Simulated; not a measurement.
# Mg2Ce2, HSE06: a self-consistent calculation at fixed positions

Program: an electronic-structure code (development build), plane waves with its own PAW datasets. The cell is strained, with displaced atoms. It was generated, and needn't be a real material.

## Input

Lengths are in Å, energies in eV and positions fractional. Keys for the starting density, mixing and convergence are left out.

```yaml
crystal:
  lattice:
    - [3.955029, 0.057263, -3.971544]
    - [-0.017323, 4.004138, -0.074586]
    - [3.797519, -0.091908, 3.814033]
  atoms:
    - { symbol: Mg, position: [0.985691, 0.025082, 0.97027] }
    - { symbol: Mg, position: [0.51246, 0.983603, 0.474173] }
    - { symbol: Ce, position: [0.000933, 0.456306, 0.522994] }
    - { symbol: Ce, position: [0.518372, 0.480627, 0.992101] }
kpoints:
  mp_grid: { grid: [2, 3, 2], shift: [0, 0, 0] }
magnetization:
  spin_polarized: false
scf:
  occupations: { method: fermi_dirac, width: 0.0395 }
hamiltonian:
  pseudopotentials: { kind: paw }
  xc: hse06
basis:
  ecutwfc: 420
```

## Result

The hybrid ran on the mesh above. Its free energy and density were then corrected to a 3×5×4 mesh, by adding the change that a PBE run showed between the two meshes.

- Free energy: -17004.0058 eV per cell, -4251.0014 eV per atom (its zero depends on the PAW datasets)
- Valence electrons: 44
- k-points at the start of the run: 8
- Spin: not polarised

Electrons near each atom are the smooth valence density's integral over a sphere (radii in Å: Mg 1.40, Ce 1.40). The spheres may overlap, only waves up to 11 Å⁻¹ are summed, and the values aren't ionic charges.

| Atom | Electrons |
|---|---|
| Mg 1 | 8.95 |
| Mg 2 | 8.91 |
| Ce 3 | 9.22 |
| Ce 4 | 9.22 |

Long-wave Fourier components of the smooth valence density, as its integral over the cell times exp(-iG·r), in electrons:

| h k l | d, Å | Re | Im |
|---|---|---|---|
| 1 0 0 | 5.604 | 0.05 | 2.46 |
| 0 0 1 | 5.380 | 0.05 | 1.87 |
| 0 1 0 | 4.002 | 2.91 | -3.09 |
| 1 0 -1 | 3.888 | 2.91 | -2.59 |
| 1 0 1 | 3.874 | 2.83 | 4.30 |
| 1 1 0 | 3.288 | 0.18 | -2.03 |
| 0 1 -1 | 3.263 | -0.87 | -0.36 |
| 1 -1 0 | 3.226 | -0.06 | 3.32 |
| 0 1 1 | 3.161 | 0.29 | -1.89 |
| 1 1 -1 | 2.843 | 21.1 | -1.27 |
| 2 0 0 | 2.802 | 21.1 | -0.76 |
| 1 -1 1 | 2.797 | 20.4 | 0.41 |
| 1 1 1 | 2.770 | 21.1 | 2.77 |
| 1 -1 -1 | 2.737 | 20.4 | -3.42 |

A later search on this cell and these settings reached a lower state, so the state above isn't the ground state.
